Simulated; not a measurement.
# O6Cr2, PBE with spin-orbit coupling: a self-consistent calculation at fixed positions

Program: an electronic-structure code (development build), plane waves with its own PAW datasets. The cell is strained, with displaced atoms. It was generated, and needn't be a real material.

## Input

Lengths are in Å, energies in eV and positions fractional. Keys for the starting density, mixing and convergence are left out.

```yaml
crystal:
  lattice:
    - [2.37365746, 4.239162, 0.0421707]
    - [2.38479034, -4.24539261, -0.08356585]
    - [0.04964133, -0.08438763, -5.87667707]
  atoms:
    - { symbol: O, position: [0.14003461, 0.44949688, 0.75270909] }
    - { symbol: O, position: [0.4338453, 0.13279794, 0.26116163] }
    - { symbol: Cr, position: [0.88965392, 0.09668924, 0.7444367], spin: 3, spin_axis: [0.00845, -0.01436, -0.99986] }
    - { symbol: Cr, position: [0.07372389, 0.8988724, 0.25353682], spin: 3, spin_axis: [0.00845, -0.01436, -0.99986] }
    - { symbol: O, position: [0.8951822, 0.87529789, 0.99488346] }
    - { symbol: O, position: [0.88009983, 0.88522717, 0.5167154] }
    - { symbol: O, position: [0.68678708, 0.22281306, 0.75641695] }
    - { symbol: O, position: [0.23666994, 0.6716847, 0.24883272] }
kpoints:
  mp_grid: { grid: [4, 4, 3], shift: [0.5, 0.5, 0.0] }
magnetization:
  noncollinear: true
  spin_orbit: true
scf:
  occupations: { method: fermi_dirac }
hamiltonian:
  pseudopotentials: { kind: paw_fr }
  xc: pbe
basis:
  ecutwfc: 420
```

## Result

- Free energy: -10152.7871 eV per cell, -1269.0984 eV per atom (its zero depends on the PAW datasets)
- Energy extrapolated to zero smearing: -10152.7733 eV per cell
- Valence electrons: 64
- k-points at the start of the run: 48
- Spin: spinor wavefunctions, with every site's spin moment under 0.01 μB

Electrons near each atom are the smooth valence density's integral over a sphere (radii in Å: O 0.95, Cr 1.40). The spheres may overlap, only waves up to 11 Å⁻¹ are summed, and the values aren't ionic charges.

| Atom | Electrons |
|---|---|
| O 1 | 5.83 |
| O 2 | 5.77 |
| Cr 3 | 17.93 |
| Cr 4 | 16.52 |
| O 5 | 5.74 |
| O 6 | 5.76 |
| O 7 | 6.06 |
| O 8 | 5.57 |

Long-wave Fourier components of the smooth valence density, as its integral over the cell times exp(-iG·r), in electrons:

| h k l | d, Å | Re | Im |
|---|---|---|---|
| 0 0 1 | 5.874 | -0.69 | 0.76 |
| 1 -1 0 | 4.241 | 4.94 | 1.18 |
| 0 1 0 | 4.154 | 22.0 | 1.41 |
| 1 0 0 | 4.146 | 22.8 | 2.26 |
| 1 -1 -1 | 3.487 | 24.1 | 1.11 |
| 0 1 1 | 3.439 | 17.0 | -3.61 |
| 1 -1 1 | 3.392 | -24.5 | -2.19 |
| 1 0 1 | 3.388 | -18.3 | 4.10 |
| 1 0 -1 | 3.386 | 18.6 | -4.57 |
| 0 1 -1 | 3.346 | -18.6 | 4.28 |
| 0 0 2 | 2.937 | -26.6 | 0.14 |
| 1 -1 -2 | 2.448 | 10.2 | -0.56 |
| 1 -2 0 | 2.433 | 6.36 | -14.0 |
| 0 1 2 | 2.432 | -4.52 | 9.03 |

This state isn't known to be the ground state.
